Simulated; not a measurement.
# KTmN2, PBE with spin-orbit coupling: a self-consistent calculation at fixed positions

Program: an electronic-structure code (development build), plane waves with its own PAW datasets. The cell is a known structure type with other elements put in, then strained and with its atoms displaced. It was generated, and needn't be a real material.

## Input

Lengths are in Å, energies in eV and positions fractional. Keys for the starting density, mixing and convergence are left out.

```yaml
crystal:
  lattice:
    - [3.631463, 0.010744, 0.011225]
    - [-1.806427, 3.131195, 0.005881]
    - [-1.793709, 1.062521, 6.047038]
  atoms:
    - { symbol: K, position: [0.961156, 0.014335, 0.987996] }
    - { symbol: Tm, position: [0.533431, 0.537068, 0.477884], spin: 2, spin_axis: [-0.28043, 0.16611, 0.94539] }
    - { symbol: "N", position: [0.236549, 0.803505, 0.652101] }
    - { symbol: "N", position: [0.772807, 0.250629, 0.265967] }
kpoints:
  mp_grid: { grid: [6, 6, 3], shift: [0.0, 0.5, 0.5] }
magnetization:
  noncollinear: true
  spin_orbit: true
scf:
  occupations: { method: methfessel_paxton, width: 0.0171 }
hamiltonian:
  pseudopotentials: { kind: paw_fr }
  xc: pbe
basis:
  ecutwfc: 420
```

## Result

- Free energy: -15232.6251 eV per cell, -3808.1563 eV per atom (its zero depends on the PAW datasets)
- Energy extrapolated to zero smearing: -15232.6251 eV per cell
- Valence electrons: 42
- k-points at the start of the run: 108
- Spin: spinor wavefunctions
- Total spin moment of the cell: about (0.4, 0.1, -0.3) μB

Electrons near each atom are the smooth valence density's integral over a sphere (radii in Å: K 1.40, Tm 1.40, N 1.02). The spheres may overlap, only waves up to 11 Å⁻¹ are summed, and the values aren't ionic charges. The spin moments are the program's own, under a smooth weight round each atom that overlaps its neighbours', so an atom can show some of a neighbour's spin and they needn't add up to the total.

| Atom | Electrons | Spin moment (x, y, z), μB |
|---|---|---|
| K 1 | 7.96 | 0.00, 0.00, -0.02 |
| Tm 2 | 20.91 | 0.47, 0.26, 0.64 |
| N 3 | 4.63 | -0.04, -0.07, -0.35 |
| N 4 | 4.57 | -0.06, -0.10, -0.46 |

Long-wave Fourier components of the smooth valence density, as its integral over the cell times exp(-iG·r), in electrons:

| h k l | d, Å | Re | Im |
|---|---|---|---|
| 0 0 1 | 6.049 | -15.9 | -3.09 |
| 1 0 0 | 3.109 | -9.68 | 4.55 |
| 1 -1 -1 | 3.088 | -10.2 | 3.13 |
| 0 1 0 | 3.087 | -9.07 | 3.02 |
| 0 0 2 | 3.024 | 15.6 | 2.51 |
| 0 1 1 | 2.971 | 13.8 | -2.12 |
| 1 0 -1 | 2.968 | 13.2 | -2.61 |
| 1 -1 0 | 2.964 | 13.8 | 1.08 |
| 1 0 1 | 2.599 | 23.6 | 1.58 |
| 1 -1 -2 | 2.577 | 23.0 | -4.78 |
| 0 1 -1 | 2.571 | 22.1 | -8.00 |
| 0 1 2 | 2.382 | -6.91 | 0.58 |
| 1 -1 1 | 2.374 | -6.75 | 0.62 |
| 1 0 -2 | 2.369 | -5.39 | 5.08 |

This state isn't known to be the ground state. An open f shell has many self-consistent states, and a run often ends in a higher one.
